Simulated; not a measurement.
# Pt4Tl8, PBE: a self-consistent calculation at fixed positions

Program: an electronic-structure code (development build), plane waves with its own PAW datasets. The cell is a crystal's, with a point defect. It was generated, and needn't be a real material.

## Input

Lengths are in Å, energies in eV and positions fractional. Keys for the starting density, mixing and convergence are left out.

```yaml
crystal:
  lattice:
    - [-6.724451, -0.191625, 5.470238]
    - [3.273105, -3.253233, 2.743323]
    - [3.410883, 3.337164, 2.677313]
  atoms:
    - { symbol: Pt, position: [0.153331, 0.15527, 0.087555] }
    - { symbol: Pt, position: [0.663763, 0.65226, 0.66104] }
    - { symbol: Pt, position: [0.36416, 0.401332, 0.357121] }
    - { symbol: Tl, position: [0.85544, 0.910358, 0.895779] }
    - { symbol: Pt, position: [0.433013, 0.887572, 0.312992] }
    - { symbol: Tl, position: [0.926208, 0.399111, 0.712802] }
    - { symbol: Tl, position: [0.340415, 0.519614, 0.790372] }
    - { symbol: Tl, position: [0.821281, 0.026819, 0.331694] }
    - { symbol: Tl, position: [0.055364, 0.598019, 0.244465] }
    - { symbol: Tl, position: [0.589047, 0.078274, 0.759356] }
    - { symbol: Tl, position: [0.176673, 0.990234, 0.647521] }
    - { symbol: Tl, position: [0.651128, 0.52196, 0.133963] }
kpoints:
  mp_grid: { grid: [2, 4, 4], shift: [0.0, 0.5, 0.0] }
magnetization:
  spin_polarized: false
scf:
  occupations: { method: fermi_dirac }
  lower_state_search: "off"
hamiltonian:
  pseudopotentials: { kind: paw }
  xc: pbe
basis:
  ecutwfc: 420
```

## Result

- Free energy: -141638.0434 eV per cell, -11803.1703 eV per atom (its zero depends on the PAW datasets)
- Energy extrapolated to zero smearing: -141637.9510 eV per cell
- Valence electrons: 176
- k-points at the start of the run: 16
- Spin: not polarised

Electrons near each atom are the smooth valence density's integral over a sphere (radii in Å: Pt 1.40, Tl 1.40). The spheres may overlap, only waves up to 11 Å⁻¹ are summed, and the values aren't ionic charges.

| Atom | Electrons |
|---|---|
| Pt 1 | 17.08 |
| Pt 2 | 17.38 |
| Pt 3 | 17.11 |
| Tl 4 | 11.98 |
| Pt 5 | 16.92 |
| Tl 6 | 11.55 |
| Tl 7 | 11.45 |
| Tl 8 | 11.48 |
| Tl 9 | 11.42 |
| Tl 10 | 11.53 |
| Tl 11 | 11.38 |
| Tl 12 | 11.52 |

Long-wave Fourier components of the smooth valence density, as its integral over the cell times exp(-iG·r), in electrons:

| h k l | d, Å | Re | Im |
|---|---|---|---|
| 1 0 0 | 8.479 | -9.41 | -2.40 |
| 0 0 1 | 5.215 | -5.44 | -3.12 |
| 0 1 0 | 5.161 | 0.05 | 2.91 |
| 1 0 -1 | 4.797 | 34.8 | -0.91 |
| 1 -1 0 | 4.602 | 26.7 | 11.6 |
| 2 0 0 | 4.239 | -7.78 | 0.42 |
| 1 1 0 | 4.237 | -8.23 | -9.39 |
| 0 1 1 | 4.211 | 0.02 | -8.85 |
| 1 0 1 | 4.156 | -4.60 | 4.14 |
| 1 -1 -1 | 4.123 | 8.90 | -4.47 |
| 2 0 -1 | 3.581 | -12.6 | -4.76 |
| 1 1 1 | 3.497 | 4.93 | 0.06 |
| 2 -1 0 | 3.436 | -3.88 | -6.64 |
| 2 -1 -1 | 3.350 | 16.2 | 5.29 |

This state isn't known to be the ground state.
